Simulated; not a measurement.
# Pb4O2F2Cl2, r2SCAN: a self-consistent calculation at fixed positions

Program: an electronic-structure code (development build), plane waves with its own PAW datasets. The cell matches entry 9012904 of the Crystallography Open Database, at 1.048 times its volume per atom.

## Input

Lengths are in Å, energies in eV and positions fractional. Keys for the starting density, mixing and convergence are left out.

```yaml
crystal:
  lattice:
    - [-5.820493, 0.0, 0.0]
    - [0.0, -5.820493, 0.0]
    - [0.0, 2.910246, 6.38006]
  atoms:
    - { symbol: Pb, position: [0.7771, 0.89635, 0.2927] }
    - { symbol: Pb, position: [0.2229, 0.39635, 0.2927] }
    - { symbol: Pb, position: [0.7771, 0.60365, 0.7073] }
    - { symbol: Pb, position: [0.2229, 0.10365, 0.7073] }
    - { symbol: O, position: [0.0, 0.25, 0.5] }
    - { symbol: O, position: [0.0, 0.75, 0.5] }
    - { symbol: F, position: [0.5, 0.25, 0.5] }
    - { symbol: F, position: [0.5, 0.75, 0.5] }
    - { symbol: Cl, position: [0.7742, 0.25, 0.0] }
    - { symbol: Cl, position: [0.2258, 0.75, 0.0] }
kpoints:
  mp_grid: { grid: [3, 4, 3], shift: [0.0, 0.5, 0.5] }
magnetization:
  spin_polarized: false
scf:
  occupations: { method: fermi_dirac }
  lower_state_search: "off"
hamiltonian:
  pseudopotentials: { kind: paw }
  xc: r2scan
basis:
  ecutwfc: 500
```

## Result

- Free energy: -52613.7795 eV per cell, -5261.3780 eV per atom (its zero depends on the PAW datasets)
- Energy extrapolated to zero smearing: -52613.7795 eV per cell
- Valence electrons: 96
- k-points at the start of the run: 12
- Spin: not polarised

Electrons near each atom are the smooth valence density's integral over a sphere (radii in Å: Pb 1.40, O 0.95, F 0.96, Cl 1.28). The spheres may overlap, only waves up to 11 Å⁻¹ are summed, and the values aren't ionic charges.

| Atom | Electrons |
|---|---|
| Pb 1 | 11.80 |
| Pb 2 | 11.80 |
| Pb 3 | 11.80 |
| Pb 4 | 11.80 |
| O 5 | 5.64 |
| O 6 | 5.64 |
| F 7 | 6.70 |
| F 8 | 6.70 |
| Cl 9 | 6.18 |
| Cl 10 | 6.18 |

Long-wave Fourier components of the smooth valence density, as its integral over the cell times exp(-iG·r), in electrons:

| h k l | d, Å | Re | Im |
|---|---|---|---|
| 0 0 1 | 6.380 | -25.0 | 0.00 |
| 1 0 0 | 5.821 | 7.53 | 0.00 |
| 1 0 1 | 4.300 | 1.63 | 0.00 |
| 1 0 -1 | 4.300 | 1.63 | 0.00 |
| 1 1 -1 | 3.917 | -12.9 | 0.00 |
| 1 -1 1 | 3.917 | 12.9 | 0.00 |
| 1 1 0 | 3.917 | -12.9 | 0.00 |
| 1 -1 0 | 3.917 | 12.9 | 0.00 |
| 0 0 2 | 3.190 | 1.19 | 0.00 |
| 1 1 1 | 2.958 | 33.6 | 0.00 |
| 1 1 -2 | 2.958 | 33.6 | 0.00 |
| 1 -1 2 | 2.958 | -33.6 | 0.00 |
| 1 -1 -1 | 2.958 | -33.6 | 0.00 |
| 0 2 -1 | 2.910 | -15.9 | 0.00 |

This state isn't known to be the ground state.
